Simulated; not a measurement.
# CdHfSb4Sc4, a composed functional: a self-consistent calculation at fixed positions

Program: an electronic-structure code (development build), plane waves with its own PAW datasets. The cell is a stack of two films. It was generated, and needn't be a real material.

## Input

Lengths are in Å, energies in eV and positions fractional. Keys for the starting density, mixing and convergence are left out.

```yaml
crystal:
  lattice:
    - [3.962285, 0.007415, -0.00593]
    - [1.987563, 3.429468, -0.01068]
    - [-0.025646, -0.038527, 17.12113]
  atoms:
    - { symbol: Cd, position: [0.166097, 0.930048, 0.136876] }
    - { symbol: Hf, position: [0.494138, 0.271644, 0.039851] }
    - { symbol: Sb, position: [0.36308, 0.343913, 0.640221] }
    - { symbol: Sb, position: [0.395208, 0.290947, 0.23974] }
    - { symbol: Sb, position: [0.669558, 0.65391, 0.4355] }
    - { symbol: Sb, position: [0.019327, 0.981583, 0.835324] }
    - { symbol: Sc, position: [0.699026, 0.653822, 0.740486] }
    - { symbol: Sc, position: [0.019173, 0.981603, 0.337104] }
    - { symbol: Sc, position: [0.716948, 0.659777, 0.939987] }
    - { symbol: Sc, position: [0.015266, 0.989647, 0.533591] }
kpoints:
  mp_grid: { grid: [5, 5, 1], shift: [0.5, 0.5, 0.5] }
magnetization:
  spin_polarized: false
scf:
  occupations: { method: fermi_dirac }
  lower_state_search: "off"
hamiltonian:
  pseudopotentials: { kind: paw }
  xc: { exchange: rpw86, correlation: vwn5 }
basis:
  ecutwfc: 420
```

## Result

- Free energy: -59321.9762 eV per cell, -5932.1976 eV per atom (its zero depends on the PAW datasets)
- Energy extrapolated to zero smearing: -59321.8637 eV per cell
- Valence electrons: 150
- k-points at the start of the run: 13
- Spin: not polarised

Electrons near each atom are the smooth valence density's integral over a sphere (radii in Å: Cd 1.40, Hf 1.40, Sb 1.40, Sc 1.40). The spheres may overlap, only waves up to 11 Å⁻¹ are summed, and the values aren't ionic charges.

| Atom | Electrons |
|---|---|
| Cd 1 | 19.03 |
| Hf 2 | 24.03 |
| Sb 3 | 13.45 |
| Sb 4 | 13.41 |
| Sb 5 | 13.50 |
| Sb 6 | 13.44 |
| Sc 7 | 9.72 |
| Sc 8 | 9.74 |
| Sc 9 | 9.79 |
| Sc 10 | 9.65 |

Long-wave Fourier components of the smooth valence density, as its integral over the cell times exp(-iG·r), in electrons:

| h k l | d, Å | Re | Im |
|---|---|---|---|
| 0 0 1 | 17.121 | 16.5 | -9.99 |
| 0 0 2 | 8.560 | 7.12 | -13.0 |
| 0 0 3 | 5.707 | 0.65 | -13.8 |
| 0 0 4 | 4.280 | -1.51 | -6.53 |
| 1 1 0 | 3.436 | 17.7 | 9.30 |
| 0 1 0 | 3.426 | 13.1 | -7.82 |
| 1 0 0 | 3.424 | -10.3 | -7.27 |
| 0 0 5 | 3.424 | 4.45 | -15.4 |
| 1 1 -1 | 3.372 | 1.12 | 19.3 |
| 1 1 1 | 3.365 | 9.11 | 3.13 |
| 0 1 -1 | 3.362 | 14.0 | -1.56 |
| 1 0 -1 | 3.358 | 3.24 | -10.8 |
| 1 0 1 | 3.358 | -27.0 | -1.03 |
| 0 1 1 | 3.356 | -2.30 | -22.1 |

This state isn't known to be the ground state.
